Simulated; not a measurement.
# Te2Ho2O2, PBE: a self-consistent calculation at fixed positions

Program: an electronic-structure code (development build), plane waves with its own PAW datasets. The cell is a known structure type with other elements put in, then strained and with its atoms displaced. It was generated, and needn't be a real material.

## Input

Lengths are in Å, energies in eV and positions fractional. Keys for the starting density, mixing and convergence are left out.

```yaml
crystal:
  lattice:
    - [4.197451, 0.050429, -0.040393]
    - [0.050429, 4.202162, 0.01448]
    - [-0.07552, 0.027072, 7.737705]
  atoms:
    - { symbol: Te, position: [0.976631, 0.52681, 0.638481] }
    - { symbol: Te, position: [0.490278, 0.002345, 0.362026] }
    - { symbol: Ho, position: [0.020921, 0.515721, 0.161041] }
    - { symbol: Ho, position: [0.528124, 0.990129, 0.818739] }
    - { symbol: O, position: [0.986773, 0.97215, 0.006483] }
    - { symbol: O, position: [0.504516, 0.479173, 0.014786] }
kpoints:
  mp_grid: { grid: [4, 4, 3], shift: [0.0, 0.0, 0.5] }
magnetization:
  spin_polarized: false
scf:
  occupations: { method: fermi_dirac }
  lower_state_search: "off"
hamiltonian:
  pseudopotentials: { kind: paw }
  xc: pbe
basis:
  ecutwfc: 420
```

## Result

- Free energy: -37734.4598 eV per cell, -6289.0766 eV per atom (its zero depends on the PAW datasets)
- Energy extrapolated to zero smearing: -37733.8057 eV per cell
- Valence electrons: 86
- k-points at the start of the run: 26
- Spin: not polarised

Electrons near each atom are the smooth valence density's integral over a sphere (radii in Å: Te 1.40, Ho 1.40, O 0.95). The spheres may overlap, only waves up to 11 Å⁻¹ are summed, and the values aren't ionic charges.

| Atom | Electrons |
|---|---|
| Te 1 | 14.03 |
| Te 2 | 13.98 |
| Ho 3 | 18.86 |
| Ho 4 | 18.79 |
| O 5 | 5.54 |
| O 6 | 5.53 |

Long-wave Fourier components of the smooth valence density, as its integral over the cell times exp(-iG·r), in electrons:

| h k l | d, Å | Re | Im |
|---|---|---|---|
| 0 0 1 | 7.737 | 11.1 | 0.41 |
| 0 1 0 | 4.201 | 0.18 | 4.68 |
| 1 0 0 | 4.196 | -0.01 | 2.34 |
| 0 0 2 | 3.868 | -10.6 | -3.58 |
| 1 0 -1 | 3.719 | 7.74 | 9.63 |
| 0 1 1 | 3.703 | -2.98 | 10.7 |
| 0 1 -1 | 3.681 | -0.67 | -10.0 |
| 1 0 1 | 3.659 | -4.03 | -9.52 |
| 1 1 0 | 3.005 | -36.4 | 6.04 |
| 1 -1 0 | 2.934 | -35.2 | -1.04 |
| 1 0 -2 | 2.872 | 4.10 | 38.3 |
| 0 1 2 | 2.856 | -0.58 | 38.4 |
| 0 1 -2 | 2.835 | -4.81 | -40.6 |
| 1 0 2 | 2.817 | 1.28 | -38.5 |

This state isn't known to be the ground state.
